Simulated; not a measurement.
# AgLi2Pb, a composed functional: a self-consistent calculation at fixed positions

Program: an electronic-structure code (development build), plane waves with its own PAW datasets. The cell is strained, with displaced atoms. It was generated, and needn't be a real material.

## Input

Lengths are in Å, energies in eV and positions fractional. Keys for the starting density, mixing and convergence are left out.

```yaml
crystal:
  lattice:
    - [0.077416, 3.50474, 3.40006]
    - [3.410674, 0.036578, 3.440897]
    - [3.414413, 3.549317, 0.032839]
  atoms:
    - { symbol: Ag, position: [0.773714, 0.772423, 0.761113] }
    - { symbol: Li, position: [0.235089, 0.235996, 0.288844] }
    - { symbol: Pb, position: [0.019814, 0.996363, 0.993405] }
    - { symbol: Li, position: [0.509644, 0.482741, 0.497971] }
kpoints:
  mp_grid: { grid: [3, 3, 3], shift: [0, 0, 0] }
magnetization:
  spin_polarized: false
scf:
  occupations: { method: methfessel_paxton, width: 0.018 }
hamiltonian:
  pseudopotentials: { kind: paw }
  xc: { exchange: pbesol, correlation: pbesol, exx: { coeff: 0.113 } }
basis:
  ecutwfc: 420
```

## Result

The hybrid ran on the mesh above. Its free energy and density were then corrected to a 5×5×5 mesh, by adding the change that a PBEsol run showed between the two meshes.

- Free energy: -19713.8927 eV per cell, -4928.4732 eV per atom (its zero depends on the PAW datasets)
- Valence electrons: 39
- k-points at the start of the run: 14
- Spin: not polarised

Electrons near each atom are the smooth valence density's integral over a sphere (radii in Å: Ag 1.40, Li 1.40, Pb 1.40). The spheres may overlap, only waves up to 11 Å⁻¹ are summed, and the values aren't ionic charges.

| Atom | Electrons |
|---|---|
| Ag 1 | 18.04 |
| Li 2 | 2.59 |
| Pb 3 | 12.08 |
| Li 4 | 2.53 |

Long-wave Fourier components of the smooth valence density, as the integral over the cell of the density times exp(-iG·r), in electrons:

| h k l | d, Å | Re | Im |
|---|---|---|---|
| 1 1 1 | 4.015 | 2.34 | -12.6 |
| 0 0 1 | 3.962 | 7.93 | 13.2 |
| 0 1 0 | 3.959 | 9.72 | 12.6 |
| 1 0 0 | 3.894 | 9.64 | 11.5 |
| 1 0 1 | 3.508 | -4.97 | 2.52 |
| 1 1 0 | 3.403 | -4.71 | 2.82 |
| 0 1 1 | 3.373 | -4.98 | 3.94 |
| 1 1 2 | 2.460 | 18.7 | -4.91 |
| 0 1 -1 | 2.446 | 19.5 | -0.17 |
| 2 1 1 | 2.439 | 18.1 | -6.14 |
| 1 2 1 | 2.422 | 18.1 | -4.92 |
| 1 -1 0 | 2.403 | 19.2 | -1.18 |
| 1 0 -1 | 2.370 | 18.8 | -1.31 |
| 2 1 2 | 2.119 | 7.69 | 5.33 |

This state isn't known to be the ground state.
